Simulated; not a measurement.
# F6K2Co, HSE06: a self-consistent calculation at fixed positions

Program: an electronic-structure code (development build), plane waves with its own PAW datasets. The cell is a known structure type with other elements put in, at an estimated volume. It was generated, and needn't be a real material.

## Input

Lengths are in Å, energies in eV and positions fractional. Keys for the starting density, mixing and convergence are left out.

```yaml
crystal:
  lattice:
    - [0.0, 4.13386, 4.13386]
    - [4.13386, 0.0, 4.13386]
    - [4.13386, 4.13386, 0.0]
  atoms:
    - { symbol: F, position: [0.805, 0.195, 0.195] }
    - { symbol: F, position: [0.195, 0.805, 0.195] }
    - { symbol: F, position: [0.195, 0.805, 0.805] }
    - { symbol: F, position: [0.805, 0.195, 0.805] }
    - { symbol: F, position: [0.195, 0.195, 0.805] }
    - { symbol: F, position: [0.805, 0.805, 0.195] }
    - { symbol: K, position: [0.25, 0.25, 0.25] }
    - { symbol: K, position: [0.75, 0.75, 0.75] }
    - { symbol: Co, position: [0.0, 0.0, 0.0] }
kpoints:
  mp_grid: { grid: [2, 2, 2], shift: [0, 0, 0] }
magnetization:
  spin_polarized: false
scf:
  occupations: { method: fermi_dirac }
hamiltonian:
  pseudopotentials: { kind: paw }
  xc: hse06
basis:
  ecutwfc: 420
```

## Result

The hybrid ran on the mesh above. Its free energy and density were then corrected to a 4×4×4 mesh, by adding the change that a PBE run showed between the two meshes.

- Free energy: -13050.5201 eV per cell, -1450.0578 eV per atom (its zero depends on the PAW datasets)
- Valence electrons: 77
- k-points at the start of the run: 3
- Spin: not polarised

Electrons near each atom are the smooth valence density's integral over a sphere (radii in Å: F 0.96, K 1.40, Co 1.39). The spheres may overlap, only waves up to 11 Å⁻¹ are summed, and the values aren't ionic charges.

| Atom | Electrons |
|---|---|
| F 1 | 6.90 |
| F 2 | 6.90 |
| F 3 | 6.90 |
| F 4 | 6.90 |
| F 5 | 6.90 |
| F 6 | 6.90 |
| K 7 | 7.79 |
| K 8 | 7.79 |
| Co 9 | 23.24 |

Long-wave Fourier components of the smooth valence density, as its integral over the cell times exp(-iG·r), in electrons:

| h k l | d, Å | Re | Im |
|---|---|---|---|
| 0 0 1 | 4.773 | 27.6 | 0.00 |
| 0 1 0 | 4.773 | 27.6 | 0.00 |
| 1 0 0 | 4.773 | 27.6 | 0.00 |
| 1 1 1 | 4.773 | 27.6 | 0.00 |
| 0 1 1 | 4.134 | 16.6 | 0.00 |
| 1 0 1 | 4.134 | 16.6 | 0.00 |
| 1 1 0 | 4.134 | 16.6 | 0.00 |
| 0 1 -1 | 2.923 | 16.0 | 0.00 |
| 1 0 -1 | 2.923 | 16.0 | 0.00 |
| 1 1 2 | 2.923 | 16.0 | 0.00 |
| 1 2 1 | 2.923 | 16.0 | 0.00 |
| 1 -1 0 | 2.923 | 16.0 | 0.00 |
| 2 1 1 | 2.923 | 16.0 | 0.00 |
| 0 1 2 | 2.493 | 9.26 | 0.00 |

This state isn't known to be the ground state.
